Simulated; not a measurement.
# Sr2B4Ir4, a composed functional: a self-consistent calculation at fixed positions

Program: an electronic-structure code (development build), plane waves with its own PAW datasets. The cell is strained, with displaced atoms. It was generated, and needn't be a real material.

## Input

Lengths are in Å, energies in eV and positions fractional. Keys for the starting density, mixing and convergence are left out.

```yaml
crystal:
  lattice:
    - [-0.017492, 4.764513, 2.998513]
    - [-0.006862, -4.797962, 3.050704]
    - [5.441521, 0.010664, -3.046272]
  atoms:
    - { symbol: Sr, position: [0.995718, 0.98191, 0.99142] }
    - { symbol: Sr, position: [0.749192, 0.273697, 0.505251] }
    - { symbol: B, position: [0.324427, 0.684492, 0.003303] }
    - { symbol: B, position: [0.666345, 0.309103, 0.97002] }
    - { symbol: B, position: [0.426399, 0.563351, 0.494529] }
    - { symbol: B, position: [0.084406, 0.955538, 0.521971] }
    - { symbol: Ir, position: [0.383511, 0.371269, 0.754641] }
    - { symbol: Ir, position: [0.630752, 0.639692, 0.263649] }
    - { symbol: Ir, position: [0.361063, 0.880268, 0.765375] }
    - { symbol: Ir, position: [0.134006, 0.608241, 0.25023] }
kpoints:
  mp_grid: { grid: [3, 2, 2], shift: [0, 0, 0] }
magnetization:
  spin_polarized: false
scf:
  occupations: { method: gaussian, width: 0.0169 }
hamiltonian:
  pseudopotentials: { kind: paw }
  xc:
    exchange: pbe
    correlation: pbe
    exx: { coeff: 0.247, omega: 0.119 }
basis:
  ecutwfc: 420
```

## Result

The hybrid ran on the mesh above. Its free energy and density were then corrected to a 4×4×4 mesh, by adding the change that a PBE run showed between the two meshes.

- Free energy: -55471.3947 eV per cell, -5547.1395 eV per atom (its zero depends on the PAW datasets)
- Valence electrons: 100
- k-points at the start of the run: 8
- Spin: not polarised

Electrons near each atom are the smooth valence density's integral over a sphere (radii in Å: Sr 1.40, B 1.15, Ir 1.40). The spheres may overlap, only waves up to 11 Å⁻¹ are summed, and the values aren't ionic charges.

| Atom | Electrons |
|---|---|
| Sr 1 | 8.11 |
| Sr 2 | 8.10 |
| B 3 | 3.04 |
| B 4 | 3.10 |
| B 5 | 3.02 |
| B 6 | 3.04 |
| Ir 7 | 16.47 |
| Ir 8 | 16.29 |
| Ir 9 | 16.40 |
| Ir 10 | 16.26 |

Long-wave Fourier components of the smooth valence density, as its integral over the cell times exp(-iG·r), in electrons:

| h k l | d, Å | Re | Im |
|---|---|---|---|
| 0 0 1 | 5.429 | 0.53 | 1.22 |
| 1 -1 0 | 4.781 | 0.43 | -1.36 |
| 0 1 -1 | 4.654 | -12.3 | -14.3 |
| 0 1 0 | 4.634 | -14.3 | 13.7 |
| 1 0 -1 | 4.620 | -13.9 | 11.0 |
| 1 0 0 | 4.592 | -14.1 | -14.5 |
| 1 -1 -1 | 3.592 | -0.74 | 0.00 |
| 1 -1 1 | 3.584 | 10.1 | 0.19 |
| 1 1 -1 | 3.024 | 0.14 | -1.50 |
| 0 1 -2 | 2.967 | 18.5 | -16.1 |
| 1 0 -2 | 2.960 | 16.5 | 20.4 |
| 0 1 1 | 2.951 | 19.7 | 18.5 |
| 1 0 1 | 2.938 | 16.6 | -17.8 |
| 1 -2 1 | 2.742 | -10.4 | -8.47 |

This state isn't known to be the ground state.
